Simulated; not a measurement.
# Sc6Sn6Co4, a composed functional: a self-consistent calculation at fixed positions

Program: an electronic-structure code (development build), plane waves with its own PAW datasets. The cell is a known structure type with other elements put in, at an estimated volume. It was generated, and needn't be a real material.

## Input

Lengths are in Å, energies in eV and positions fractional. Keys for the starting density, mixing and convergence are left out.

```yaml
crystal:
  lattice:
    - [4.302967, 0.0, 0.0]
    - [2.151484, -5.238899, 0.0]
    - [0.0, 0.0, -13.973564]
  atoms:
    - { symbol: Sc, position: [0.141, 0.718, 0.75] }
    - { symbol: Sc, position: [0.859, 0.282, 0.25] }
    - { symbol: Sn, position: [0.85, 0.3, 0.75] }
    - { symbol: Sn, position: [0.15, 0.7, 0.25] }
    - { symbol: Sn, position: [0.1203, 0.7594, 0.9596] }
    - { symbol: Sn, position: [0.8797, 0.2406, 0.4596] }
    - { symbol: Sn, position: [0.8797, 0.2406, 0.0404] }
    - { symbol: Sn, position: [0.1203, 0.7594, 0.5404] }
    - { symbol: Sc, position: [0.417, 0.166, 0.8895] }
    - { symbol: Sc, position: [0.583, 0.834, 0.3895] }
    - { symbol: Sc, position: [0.583, 0.834, 0.1105] }
    - { symbol: Sc, position: [0.417, 0.166, 0.6105] }
    - { symbol: Co, position: [0.7099, 0.5802, 0.9055] }
    - { symbol: Co, position: [0.2901, 0.4198, 0.4055] }
    - { symbol: Co, position: [0.2901, 0.4198, 0.0945] }
    - { symbol: Co, position: [0.7099, 0.5802, 0.5945] }
kpoints:
  mp_grid: { grid: [5, 4, 2], shift: [0.5, 0.5, 0.5] }
magnetization:
  spin_polarized: false
scf:
  occupations: { method: fermi_dirac }
  lower_state_search: "off"
hamiltonian:
  pseudopotentials: { kind: paw }
  xc: { exchange: r2scan, correlation: pbe }
basis:
  ecutwfc: 500
```

## Result

- Free energy: -69603.0536 eV per cell, -4350.1909 eV per atom (its zero depends on the PAW datasets)
- Energy extrapolated to zero smearing: -69602.8793 eV per cell
- Valence electrons: 218
- k-points at the start of the run: 10
- Spin: not polarised

Electrons near each atom are the smooth valence density's integral over a sphere (radii in Å: Sc 1.40, Sn 1.40, Co 1.39). The spheres may overlap, only waves up to 11 Å⁻¹ are summed, and the values aren't ionic charges.

| Atom | Electrons |
|---|---|
| Sc 1 | 9.37 |
| Sc 2 | 9.37 |
| Sn 3 | 12.52 |
| Sn 4 | 12.52 |
| Sn 5 | 12.60 |
| Sn 6 | 12.60 |
| Sn 7 | 12.60 |
| Sn 8 | 12.60 |
| Sc 9 | 9.40 |
| Sc 10 | 9.40 |
| Sc 11 | 9.40 |
| Sc 12 | 9.40 |
| Co 13 | 16.79 |
| Co 14 | 16.79 |
| Co 15 | 16.79 |
| Co 16 | 16.79 |

Long-wave Fourier components of the smooth valence density, as its integral over the cell times exp(-iG·r), in electrons:

| h k l | d, Å | Re | Im |
|---|---|---|---|
| 0 0 2 | 6.987 | 30.2 | 0.00 |
| 0 1 0 | 5.239 | -44.0 | 0.00 |
| 0 1 1 | 4.905 | -4.11 | 0.00 |
| 0 1 -1 | 4.905 | 4.11 | 0.00 |
| 0 1 2 | 4.191 | -4.38 | 0.00 |
| 0 1 -2 | 4.191 | -4.38 | 0.00 |
| 1 1 0 | 3.980 | 9.81 | 0.00 |
| 1 0 0 | 3.980 | 9.81 | 0.00 |
| 1 0 1 | 3.828 | -18.5 | 0.00 |
| 1 0 -1 | 3.828 | 18.5 | 0.00 |
| 1 1 1 | 3.828 | 18.5 | 0.00 |
| 1 1 -1 | 3.828 | -18.5 | 0.00 |
| 0 0 4 | 3.493 | -13.7 | 0.00 |
| 0 1 3 | 3.481 | -33.7 | 0.00 |

This state isn't known to be the ground state.
